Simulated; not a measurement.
# CsZn4As3, PBE0: a self-consistent calculation at fixed positions

Program: an electronic-structure code (development build), plane waves with its own PAW datasets. The cell is strained, with displaced atoms. It was generated, and needn't be a real material.

## Input

Lengths are in Å, energies in eV and positions fractional. Keys for the starting density, mixing and convergence are left out.

```yaml
crystal:
  lattice:
    - [4.271346, -0.110115, -0.083287]
    - [-0.110115, 4.295189, 0.064357]
    - [-0.210685, 0.162798, 10.1643]
  atoms:
    - { symbol: Cs, position: [0.977848, 0.000517, 0.487636] }
    - { symbol: Zn, position: [0.00143, 0.534728, 0.158651] }
    - { symbol: Zn, position: [0.515517, 0.032363, 0.154736] }
    - { symbol: Zn, position: [0.97674, 0.517326, 0.834812] }
    - { symbol: Zn, position: [0.503665, 0.961927, 0.841193] }
    - { symbol: As, position: [0.45026, 0.478077, 0.277487] }
    - { symbol: As, position: [0.490374, 0.539264, 0.742315] }
    - { symbol: As, position: [0.012562, 0.965555, 0.996105] }
kpoints:
  mp_grid: { grid: [3, 3, 1], shift: [0, 0, 0] }
magnetization:
  spin_polarized: false
scf:
  occupations: { method: fermi_dirac }
hamiltonian:
  pseudopotentials: { kind: paw }
  xc: pbe0
basis:
  ecutwfc: 420
```

## Result

The hybrid ran on the mesh above. Its free energy and density were then corrected to a 4×4×2 mesh, by adding the change that a PBE run showed between the two meshes.

- Free energy: -33524.0523 eV per cell, -4190.5065 eV per atom (its zero depends on the PAW datasets)
- Valence electrons: 102
- k-points at the start of the run: 5
- Spin: not polarised

Electrons near each atom are the smooth valence density's integral over a sphere (radii in Å: Cs 1.40, Zn 1.40, As 1.40). The spheres may overlap, only waves up to 11 Å⁻¹ are summed, and the values aren't ionic charges.

| Atom | Electrons |
|---|---|
| Cs 1 | 6.70 |
| Zn 2 | 11.38 |
| Zn 3 | 11.24 |
| Zn 4 | 11.42 |
| Zn 5 | 11.51 |
| As 6 | 14.28 |
| As 7 | 14.53 |
| As 8 | 14.27 |

Long-wave Fourier components of the smooth valence density, as its integral over the cell times exp(-iG·r), in electrons:

| h k l | d, Å | Re | Im |
|---|---|---|---|
| 0 0 1 | 10.155 | 28.1 | 0.32 |
| 0 0 2 | 5.077 | -23.6 | 4.06 |
| 0 1 0 | 4.290 | -7.35 | 7.48 |
| 1 0 0 | 4.265 | -6.90 | -2.25 |
| 0 1 1 | 3.994 | 2.66 | 4.22 |
| 1 0 -1 | 3.988 | 12.7 | 1.23 |
| 0 1 -1 | 3.910 | 17.1 | 4.77 |
| 1 0 1 | 3.878 | 5.74 | -0.42 |
| 0 0 3 | 3.385 | -21.1 | -3.11 |
| 1 0 -2 | 3.330 | 33.3 | 4.04 |
| 0 1 2 | 3.325 | 33.6 | -1.99 |
| 0 1 -2 | 3.230 | 36.9 | 1.18 |
| 1 0 2 | 3.204 | 33.1 | 0.74 |
| 1 -1 0 | 3.104 | -0.25 | -0.24 |

This state isn't known to be the ground state.
